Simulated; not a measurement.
# Co2TaGa, HSE06: a self-consistent calculation at fixed positions

Program: an electronic-structure code (development build), plane waves with its own PAW datasets. The cell is strained, with displaced atoms. It was generated, and needn't be a real material.

## Input

Lengths are in Å, energies in eV and positions fractional. Keys for the starting density, mixing and convergence are left out.

```yaml
crystal:
  lattice:
    - [-0.014302, 2.964676, 2.938365]
    - [2.943851, -0.006561, 2.930625]
    - [2.923094, 2.936179, 0.014196]
  atoms:
    - { symbol: Co, position: [0.239727, 0.260281, 0.215324], spin: 3.0 }
    - { symbol: Co, position: [0.716392, 0.789811, 0.785569], spin: -3.0 }
    - { symbol: Ta, position: [0.452226, 0.493643, 0.532456] }
    - { symbol: Ga, position: [0.006843, 0.024421, 0.994758] }
kpoints:
  mp_grid: { grid: [5, 5, 5], shift: [0, 0, 0] }
magnetization:
  spin_polarized: true
scf:
  occupations: { method: methfessel_paxton, width: 0.1398 }
hamiltonian:
  pseudopotentials: { kind: paw }
  xc: hse06
basis:
  ecutwfc: 420
```

## Result

- Free energy: -23965.3727 eV per cell, -5991.3432 eV per atom (its zero depends on the PAW datasets)
- Energy extrapolated to zero smearing: -23965.3728 eV per cell
- Valence electrons: 60
- k-points at the start of the run: 63
- Spin: collinear
- Total spin moment of the cell: about -2.0 μB

Electrons near each atom are the smooth valence density's integral over a sphere (radii in Å: Co 1.39, Ta 1.40, Ga 1.40). The spheres may overlap, only waves up to 11 Å⁻¹ are summed, and the values aren't ionic charges. The spin moments are the program's own, from other spheres that don't overlap.

| Atom | Electrons | Spin moment, μB |
|---|---|---|
| Co 1 | 17.29 | -1.30 |
| Co 2 | 17.25 | -1.35 |
| Ta 3 | 11.50 | 0.20 |
| Ga 4 | 12.66 | 0.01 |

Long-wave Fourier components of the smooth valence density, as the integral over the cell of the density times exp(-iG·r), in electrons:

| h k l | d, Å | Re | Im |
|---|---|---|---|
| 1 0 0 | 3.415 | 0.60 | -2.94 |
| 0 1 0 | 3.403 | 4.61 | -2.21 |
| 1 1 1 | 3.393 | -4.23 | -2.47 |
| 0 0 1 | 3.371 | 8.31 | 1.83 |
| 1 0 1 | 2.954 | -9.22 | -2.84 |
| 0 1 1 | 2.941 | -8.30 | 1.68 |
| 1 1 0 | 2.927 | -10.2 | 0.89 |
| 1 -1 0 | 2.096 | 29.5 | 7.47 |
| 2 1 1 | 2.087 | 29.8 | 2.36 |
| 1 2 1 | 2.077 | 28.7 | -4.93 |
| 1 0 -1 | 2.072 | 28.9 | 3.83 |
| 1 1 2 | 2.071 | 28.3 | -1.60 |
| 0 1 -1 | 2.071 | 29.8 | -3.48 |
| 2 0 1 | 1.788 | 2.62 | -1.71 |

This state isn't known to be the ground state.
